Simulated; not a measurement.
# Mg3Gd3Au3, PBE: a self-consistent calculation at fixed positions

Program: an electronic-structure code (development build), plane waves with its own PAW datasets. The cell is a known structure type with other elements put in, then strained and with its atoms displaced. It was generated, and needn't be a real material.

## Input

Lengths are in Å, energies in eV and positions fractional. Keys for the starting density, mixing and convergence are left out.

```yaml
crystal:
  lattice:
    - [7.330171, -0.005997, 0.007052]
    - [-3.670279, 6.322617, 0.001765]
    - [0.003908, 0.003386, 4.054532]
  atoms:
    - { symbol: Mg, position: [0.775862, 0.009865, 0.54285] }
    - { symbol: Mg, position: [0.264306, 0.251241, 0.503099] }
    - { symbol: Mg, position: [0.001399, 0.744294, 0.503412] }
    - { symbol: Gd, position: [0.436566, 0.018159, 0.076478] }
    - { symbol: Gd, position: [0.624854, 0.601732, 0.031568] }
    - { symbol: Gd, position: [0.003576, 0.398849, 0.97248] }
    - { symbol: Au, position: [0.956859, 0.994092, 0.991672] }
    - { symbol: Au, position: [0.368194, 0.638501, 0.484524] }
    - { symbol: Au, position: [0.655232, 0.304046, 0.517069] }
kpoints:
  mp_grid: { grid: [3, 3, 5], shift: [0.5, 0.5, 0.5] }
magnetization:
  spin_polarized: false
scf:
  occupations: { method: fermi_dirac }
  lower_state_search: "off"
hamiltonian:
  pseudopotentials: { kind: paw }
  xc: pbe
basis:
  ecutwfc: 420
```

## Result

- Free energy: -73198.8624 eV per cell, -8133.2069 eV per atom (its zero depends on the PAW datasets)
- Energy extrapolated to zero smearing: -73197.6146 eV per cell
- Valence electrons: 141
- k-points at the start of the run: 23
- Spin: not polarised

Electrons near each atom are the smooth valence density's integral over a sphere (radii in Å: Mg 1.40, Gd 1.40, Au 1.40). The spheres may overlap, only waves up to 11 Å⁻¹ are summed, and the values aren't ionic charges.

| Atom | Electrons |
|---|---|
| Mg 1 | 9.52 |
| Mg 2 | 9.21 |
| Mg 3 | 9.05 |
| Gd 4 | 15.99 |
| Gd 5 | 16.06 |
| Gd 6 | 15.96 |
| Au 7 | 18.15 |
| Au 8 | 18.01 |
| Au 9 | 18.10 |

Long-wave Fourier components of the smooth valence density, as its integral over the cell times exp(-iG·r), in electrons:

| h k l | d, Å | Re | Im |
|---|---|---|---|
| 1 -1 0 | 6.346 | 3.30 | 5.99 |
| 1 0 0 | 6.336 | -4.78 | 10.6 |
| 0 1 0 | 6.320 | -0.57 | -4.70 |
| 0 0 1 | 4.054 | -1.01 | -2.98 |
| 2 -1 0 | 3.665 | 18.0 | 12.0 |
| 1 -2 0 | 3.655 | 13.6 | -17.4 |
| 1 1 0 | 3.650 | 13.6 | 0.56 |
| 1 0 1 | 3.419 | 9.87 | 16.4 |
| 1 -1 1 | 3.418 | 3.47 | 2.97 |
| 1 -1 -1 | 3.415 | 11.1 | 0.58 |
| 0 1 1 | 3.415 | 14.9 | 0.02 |
| 1 0 -1 | 3.411 | 18.9 | -3.29 |
| 0 1 -1 | 3.410 | 6.24 | 4.12 |
| 2 -2 0 | 3.173 | 7.30 | 10.7 |

This state isn't known to be the ground state.
